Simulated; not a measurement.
# RbHgN3O6Li2PbSiS4, LDA: a self-consistent calculation at fixed positions

Program: an electronic-structure code (development build), plane waves with its own PAW datasets. The cell is a stack of two films. It was generated, and needn't be a real material.

## Input

Lengths are in Å, energies in eV and positions fractional. Keys for the starting density, mixing and convergence are left out.

```yaml
crystal:
  lattice:
    - [5.837144, -0.030529, 0.07123]
    - [-0.53569, 5.789428, -0.043555]
    - [0.132467, -0.070035, 10.608707]
  atoms:
    - { symbol: Rb, position: [0.719849, 0.324856, 0.29533] }
    - { symbol: Hg, position: [0.226412, 0.834821, 0.066384] }
    - { symbol: "N", position: [0.218375, 0.338488, 0.063072] }
    - { symbol: "N", position: [0.237252, 0.829342, 0.290021] }
    - { symbol: "N", position: [0.725012, 0.849523, 0.062452] }
    - { symbol: O, position: [0.233178, 0.337939, 0.401793] }
    - { symbol: O, position: [0.1894, 0.332499, 0.192376] }
    - { symbol: O, position: [0.97878, 0.866887, 0.304035] }
    - { symbol: O, position: [0.450751, 0.829775, 0.302363] }
    - { symbol: O, position: [0.716303, 0.581622, 0.057749] }
    - { symbol: O, position: [0.72782, 0.097302, 0.057034] }
    - { symbol: Li, position: [0.455854, 0.309959, 0.6476] }
    - { symbol: Li, position: [0.971501, 0.830407, 0.631056] }
    - { symbol: Pb, position: [0.990118, 0.330746, 0.865406] }
    - { symbol: Si, position: [0.47633, 0.830424, 0.861729] }
    - { symbol: S, position: [0.131361, 0.462577, 0.593906] }
    - { symbol: S, position: [0.127781, 0.859314, 0.874723] }
    - { symbol: S, position: [0.639241, 0.973972, 0.686841] }
    - { symbol: S, position: [0.517814, 0.483719, 0.873332] }
kpoints:
  mp_grid: { grid: [3, 3, 2], shift: [0.5, 0.5, 0.0] }
magnetization:
  spin_polarized: false
scf:
  occupations: { method: cold, width: 0.011 }
  lower_state_search: "off"
hamiltonian:
  pseudopotentials: { kind: paw }
  xc: lda
total_charge: 2
basis:
  ecutwfc: 420
```

## Result

- Free energy: -37224.8372 eV per cell, -1959.2020 eV per atom (its zero depends on the PAW datasets)
- Energy extrapolated to zero smearing: -37224.8372 eV per cell
- Valence electrons: 126
- k-points at the start of the run: 10
- Spin: not polarised

Electrons near each atom are the smooth valence density's integral over a sphere (radii in Å: Rb 1.40, Hg 1.40, N 1.02, O 0.95, Li 1.40, Pb 1.40, Si 1.40, S 1.32). The spheres may overlap, only waves up to 11 Å⁻¹ are summed, and the values aren't ionic charges.

| Atom | Electrons |
|---|---|
| Rb 1 | 7.41 |
| Hg 2 | 18.72 |
| N 3 | 4.70 |
| N 4 | 5.18 |
| N 5 | 4.74 |
| O 6 | 5.18 |
| O 7 | 5.51 |
| O 8 | 5.31 |
| O 9 | 5.74 |
| O 10 | 5.34 |
| O 11 | 5.47 |
| Li 12 | 2.77 |
| Li 13 | 2.65 |
| Pb 14 | 11.77 |
| Si 15 | 3.87 |
| S 16 | 4.95 |
| S 17 | 5.67 |
| S 18 | 5.24 |
| S 19 | 5.29 |

Long-wave Fourier components of the smooth valence density, as its integral over the cell times exp(-iG·r), in electrons:

| h k l | d, Å | Re | Im |
|---|---|---|---|
| 0 0 1 | 10.606 | 35.5 | -15.0 |
| 1 0 0 | 5.808 | 10.1 | -17.9 |
| 0 1 0 | 5.786 | 2.56 | 6.23 |
| 0 0 2 | 5.303 | 1.17 | -1.31 |
| 1 0 1 | 5.145 | -4.66 | -1.21 |
| 0 1 -1 | 5.107 | -2.85 | 16.8 |
| 0 1 1 | 5.052 | 13.2 | 3.76 |
| 1 0 -1 | 5.045 | 12.8 | -5.27 |
| 1 -1 0 | 4.314 | -11.3 | 6.00 |
| 1 -1 1 | 4.034 | -15.1 | -1.08 |
| 1 0 2 | 3.962 | -0.30 | -0.45 |
| 1 -1 -1 | 3.959 | 0.46 | -3.81 |
| 0 1 -2 | 3.935 | -11.3 | 13.4 |
| 1 1 0 | 3.914 | 6.56 | -5.10 |

This state isn't known to be the ground state.
